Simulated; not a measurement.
# CoO2H2, a composed functional: a self-consistent calculation at fixed positions

Program: an electronic-structure code (development build), plane waves with its own PAW datasets. The cell is strained, with displaced atoms. It was generated, and needn't be a real material.

## Input

Lengths are in Å, energies in eV and positions fractional. Keys for the starting density, mixing and convergence are left out.

```yaml
crystal:
  lattice:
    - [3.249673, -0.067422, -0.061657]
    - [-1.683226, 2.867907, 0.064445]
    - [-0.090047, 0.05669, 4.613023]
  atoms:
    - { symbol: Co, position: [0.008525, 0.004765, 0.993322] }
    - { symbol: O, position: [0.325981, 0.642677, 0.236833] }
    - { symbol: O, position: [0.703442, 0.347229, 0.79977] }
    - { symbol: H, position: [0.333207, 0.657356, 0.429437] }
    - { symbol: H, position: [0.637979, 0.329368, 0.589801] }
kpoints:
  mp_grid: { grid: [6, 6, 4], shift: [0.0, 0.5, 0.5] }
magnetization:
  spin_polarized: false
scf:
  occupations: { method: fermi_dirac }
  lower_state_search: "off"
hamiltonian:
  pseudopotentials: { kind: paw }
  xc: { exchange: slater, correlation: lda }
basis:
  ecutwfc: 420
```

## Result

- Free energy: -6202.1990 eV per cell, -1240.4398 eV per atom (its zero depends on the PAW datasets)
- Energy extrapolated to zero smearing: -6202.1240 eV per cell
- Valence electrons: 31
- k-points at the start of the run: 72
- Spin: not polarised

Electrons near each atom are the smooth valence density's integral over a sphere (radii in Å: Co 1.39, O 0.95, H 0.66). The spheres may overlap, only waves up to 11 Å⁻¹ are summed, and the values aren't ionic charges.

| Atom | Electrons |
|---|---|
| Co 1 | 16.49 |
| O 2 | 5.83 |
| O 3 | 5.77 |
| H 4 | 1.27 |
| H 5 | 1.01 |

Long-wave Fourier components of the smooth valence density, as the integral over the cell of the density times exp(-iG·r), in electrons:

| h k l | d, Å | Re | Im |
|---|---|---|---|
| 0 0 1 | 4.610 | 15.5 | 0.40 |
| 1 -1 0 | 2.867 | 7.45 | 0.28 |
| 0 1 0 | 2.832 | 6.57 | -0.52 |
| 1 0 0 | 2.768 | 8.34 | -0.43 |
| 1 -1 -1 | 2.485 | 3.94 | -0.73 |
| 0 1 1 | 2.438 | 16.9 | -0.28 |
| 1 0 -1 | 2.395 | 17.8 | -0.83 |
| 0 1 -1 | 2.389 | 4.38 | -1.81 |
| 1 -1 1 | 2.387 | 16.9 | -1.09 |
| 1 0 1 | 2.351 | 3.92 | 1.37 |
| 0 0 2 | 2.305 | 4.50 | 2.40 |
| 1 -1 -2 | 1.837 | 10.0 | -0.83 |
| 0 1 2 | 1.808 | 12.4 | -0.35 |
| 1 0 -2 | 1.790 | 11.5 | -0.81 |

This state isn't known to be the ground state. Spin polarisation was switched off, and a magnetic state may lie much lower.
